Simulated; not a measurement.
# Tl4F6C2, a composed functional: a self-consistent calculation at fixed positions

Program: an electronic-structure code (development build), plane waves with its own PAW datasets. The cell is a known structure type with other elements put in, at an estimated volume, with no exact symmetry. It was generated, and needn't be a real material.

## Input

Lengths are in Å, energies in eV and positions fractional. Keys for the starting density, mixing and convergence are left out.

```yaml
crystal:
  lattice:
    - [0.02341911, 5.44335809, -0.00716163]
    - [6.31306738, -2.6943495, -0.10977216]
    - [-2.17493196, 2.72021447, -6.23044024]
  atoms:
    - { symbol: Tl, position: [0.056359, 0.82081, 0.720005] }
    - { symbol: Tl, position: [0.937398, 0.183025, 0.306146] }
    - { symbol: Tl, position: [0.368609, 0.455326, 0.73695] }
    - { symbol: Tl, position: [0.606788, 0.536257, 0.272826] }
    - { symbol: F, position: [0.363437, 0.205547, 0.998657] }
    - { symbol: F, position: [0.188028, 0.819069, 0.009807] }
    - { symbol: F, position: [0.61893, 0.792974, 0.010937] }
    - { symbol: F, position: [0.838505, 0.193024, 0.956153] }
    - { symbol: F, position: [0.682637, 0.006444, 0.660033] }
    - { symbol: F, position: [0.343188, 0.000166, 0.328181] }
    - { symbol: C, position: [0.60283, 0.113744, 0.895924] }
    - { symbol: C, position: [0.392073, 0.859732, 0.090297] }
kpoints:
  mp_grid: { grid: [4, 3, 3], shift: [0.0, 0.0, 0.0] }
magnetization:
  spin_polarized: false
scf:
  occupations: { method: cold, width: 0.0454 }
  lower_state_search: "off"
hamiltonian:
  pseudopotentials: { kind: paw }
  xc: { exchange: { rpbe: 0.16, pbe: 0.84 }, correlation: lyp }
basis:
  ecutwfc: 420
```

## Result

- Free energy: -51072.0910 eV per cell, -4256.0076 eV per atom (its zero depends on the PAW datasets)
- Energy extrapolated to zero smearing: -51072.0898 eV per cell
- Valence electrons: 102
- k-points at the start of the run: 19
- Spin: not polarised

Electrons near each atom are the smooth valence density's integral over a sphere (radii in Å: Tl 1.40, F 0.96, C 1.06). The spheres may overlap, only waves up to 11 Å⁻¹ are summed, and the values aren't ionic charges.

| Atom | Electrons |
|---|---|
| Tl 1 | 11.24 |
| Tl 2 | 11.21 |
| Tl 3 | 11.24 |
| Tl 4 | 11.22 |
| F 5 | 6.76 |
| F 6 | 6.90 |
| F 7 | 6.89 |
| F 8 | 6.85 |
| F 9 | 6.71 |
| F 10 | 6.67 |
| C 11 | 4.61 |
| C 12 | 5.04 |

Long-wave Fourier components of the smooth valence density, as its integral over the cell times exp(-iG·r), in electrons:

| h k l | d, Å | Re | Im |
|---|---|---|---|
| 0 0 1 | 6.265 | 16.4 | 1.50 |
| 0 1 0 | 6.005 | 14.3 | -0.71 |
| 0 1 -1 | 5.234 | 12.9 | 1.02 |
| 1 0 0 | 4.841 | -9.88 | -1.41 |
| 1 -1 1 | 4.818 | -6.11 | -1.31 |
| 1 0 1 | 4.433 | -0.41 | 0.31 |
| 1 -1 0 | 4.403 | 3.95 | 2.28 |
| 0 1 1 | 3.782 | -1.31 | 2.45 |
| 1 0 -1 | 3.422 | -10.2 | -5.28 |
| 1 -1 2 | 3.419 | -13.4 | -0.26 |
| 1 1 0 | 3.348 | 14.7 | -0.47 |
| 1 -2 1 | 3.320 | 11.0 | -1.20 |
| 0 1 -2 | 3.224 | -1.77 | -0.25 |
| 0 0 2 | 3.132 | -9.08 | 4.11 |

This state isn't known to be the ground state.
